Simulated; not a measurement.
# Sn2K5, PBEsol with spin-orbit coupling: a self-consistent calculation at fixed positions

Program: an electronic-structure code (development build), plane waves with its own PAW datasets. The cell is a known structure type with other elements put in, then strained and with its atoms displaced. It was generated, and needn't be a real material.

## Input

Lengths are in Å, energies in eV and positions fractional. Keys for the starting density, mixing and convergence are left out.

```yaml
crystal:
  lattice:
    - [3.037188, 5.070961, -0.043383]
    - [-3.226152, 5.180059, -0.134254]
    - [0.189709, -3.560026, 8.771243]
  atoms:
    - { symbol: Sn, position: [0.096592, 0.088517, 0.232303] }
    - { symbol: Sn, position: [0.889632, 0.923579, 0.797088] }
    - { symbol: K, position: [0.503208, 0.47572, 0.489849] }
    - { symbol: K, position: [0.145408, 0.222996, 0.634303] }
    - { symbol: K, position: [0.832413, 0.81207, 0.384376] }
    - { symbol: K, position: [0.359979, 0.366568, 0.066572] }
    - { symbol: K, position: [0.610578, 0.688306, 0.955133] }
kpoints:
  mp_grid: { grid: [4, 4, 2], shift: [0.0, 0.5, 0.0] }
magnetization:
  noncollinear: true
  spin_orbit: true
scf:
  occupations: { method: gaussian, width: 0.1457 }
hamiltonian:
  pseudopotentials: { kind: paw_fr }
  xc: pbesol
basis:
  ecutwfc: 420
```

## Result

- Free energy: -19484.2039 eV per cell, -2783.4577 eV per atom (its zero depends on the PAW datasets)
- Energy extrapolated to zero smearing: -19484.1788 eV per cell
- Valence electrons: 73
- k-points at the start of the run: 16
- Spin: spinor wavefunctions, with every site's spin moment under 0.01 μB

Electrons near each atom are the smooth valence density's integral over a sphere (radii in Å: Sn 1.40, K 1.40). The spheres may overlap, only waves up to 11 Å⁻¹ are summed, and the values aren't ionic charges.

| Atom | Electrons |
|---|---|
| Sn 1 | 12.13 |
| Sn 2 | 12.11 |
| K 3 | 7.83 |
| K 4 | 7.85 |
| K 5 | 7.85 |
| K 6 | 7.83 |
| K 7 | 7.83 |

Long-wave Fourier components of the smooth valence density, as its integral over the cell times exp(-iG·r), in electrons:

| h k l | d, Å | Re | Im |
|---|---|---|---|
| 0 0 1 | 8.706 | 0.94 | -1.39 |
| 0 1 0 | 5.269 | 9.63 | -0.99 |
| 1 0 0 | 5.162 | 9.18 | 0.55 |
| 0 1 -1 | 5.087 | 6.94 | 2.39 |
| 1 1 -1 | 5.057 | 6.57 | 1.77 |
| 1 0 -1 | 4.867 | 4.53 | -0.92 |
| 1 1 0 | 4.715 | 3.55 | 1.51 |
| 0 0 2 | 4.353 | -3.14 | 3.09 |
| 1 0 1 | 4.109 | -11.5 | 0.45 |
| 1 1 -2 | 4.096 | 5.78 | 0.21 |
| 0 1 1 | 4.090 | -3.85 | 3.49 |
| 0 1 -2 | 3.844 | -4.43 | -1.83 |
| 1 0 -2 | 3.694 | -6.22 | 0.35 |
| 1 1 1 | 3.598 | -8.11 | -1.12 |

This state isn't known to be the ground state.
